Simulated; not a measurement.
# Ag2LiAu2, RPBE: a self-consistent calculation at fixed positions

Program: an electronic-structure code (development build), plane waves with its own PAW datasets. The cell is a known structure type with other elements put in, at an estimated volume. It was generated, and needn't be a real material.

## Input

Lengths are in Å, energies in eV and positions fractional. Keys for the starting density, mixing and convergence are left out.

```yaml
crystal:
  lattice:
    - [0.0, 4.007523, 0.0]
    - [4.007523, 0.0, 0.0]
    - [2.003762, 2.003762, -5.352974]
  atoms:
    - { symbol: Ag, position: [0.75, 0.25, 0.5] }
    - { symbol: Ag, position: [0.25, 0.75, 0.5] }
    - { symbol: Li, position: [0.0, 0.0, 0.0] }
    - { symbol: Au, position: [0.378, 0.378, 0.244] }
    - { symbol: Au, position: [0.622, 0.622, 0.756] }
kpoints:
  mp_grid: { grid: [5, 5, 4], shift: [0.0, 0.0, 0.0] }
magnetization:
  spin_polarized: false
scf:
  occupations: { method: fermi_dirac }
  lower_state_search: "off"
hamiltonian:
  pseudopotentials: { kind: paw }
  xc: rpbe
basis:
  ecutwfc: 420
```

## Result

- Free energy: -41726.1164 eV per cell, -8345.2233 eV per atom (its zero depends on the PAW datasets)
- Energy extrapolated to zero smearing: -41726.0952 eV per cell
- Valence electrons: 79
- k-points at the start of the run: 33
- Spin: not polarised

Electrons near each atom are the smooth valence density's integral over a sphere (radii in Å: Ag 1.40, Li 1.40, Au 1.40). The spheres may overlap, only waves up to 11 Å⁻¹ are summed, and the values aren't ionic charges.

| Atom | Electrons |
|---|---|
| Ag 1 | 18.69 |
| Ag 2 | 18.69 |
| Li 3 | 2.44 |
| Au 4 | 18.30 |
| Au 5 | 18.30 |

Long-wave Fourier components of the smooth valence density, as its integral over the cell times exp(-iG·r), in electrons:

| h k l | d, Å | Re | Im |
|---|---|---|---|
| 0 0 1 | 5.353 | -29.4 | 0.00 |
| 0 1 0 | 3.753 | -17.9 | 0.00 |
| 0 1 1 | 3.753 | -17.9 | 0.00 |
| 1 0 0 | 3.753 | -17.9 | 0.00 |
| 1 0 1 | 3.753 | -17.9 | 0.00 |
| 1 1 1 | 2.834 | -0.20 | 0.00 |
| 1 -1 0 | 2.834 | -0.20 | 0.00 |
| 0 0 2 | 2.676 | 3.84 | 0.00 |
| 0 1 2 | 2.665 | 15.6 | 0.00 |
| 0 1 -1 | 2.665 | 15.6 | 0.00 |
| 1 0 2 | 2.665 | 15.6 | 0.00 |
| 1 0 -1 | 2.665 | 15.6 | 0.00 |
| 1 -1 1 | 2.505 | 24.0 | 0.00 |
| 1 -1 -1 | 2.505 | 24.0 | 0.00 |

This state isn't known to be the ground state.
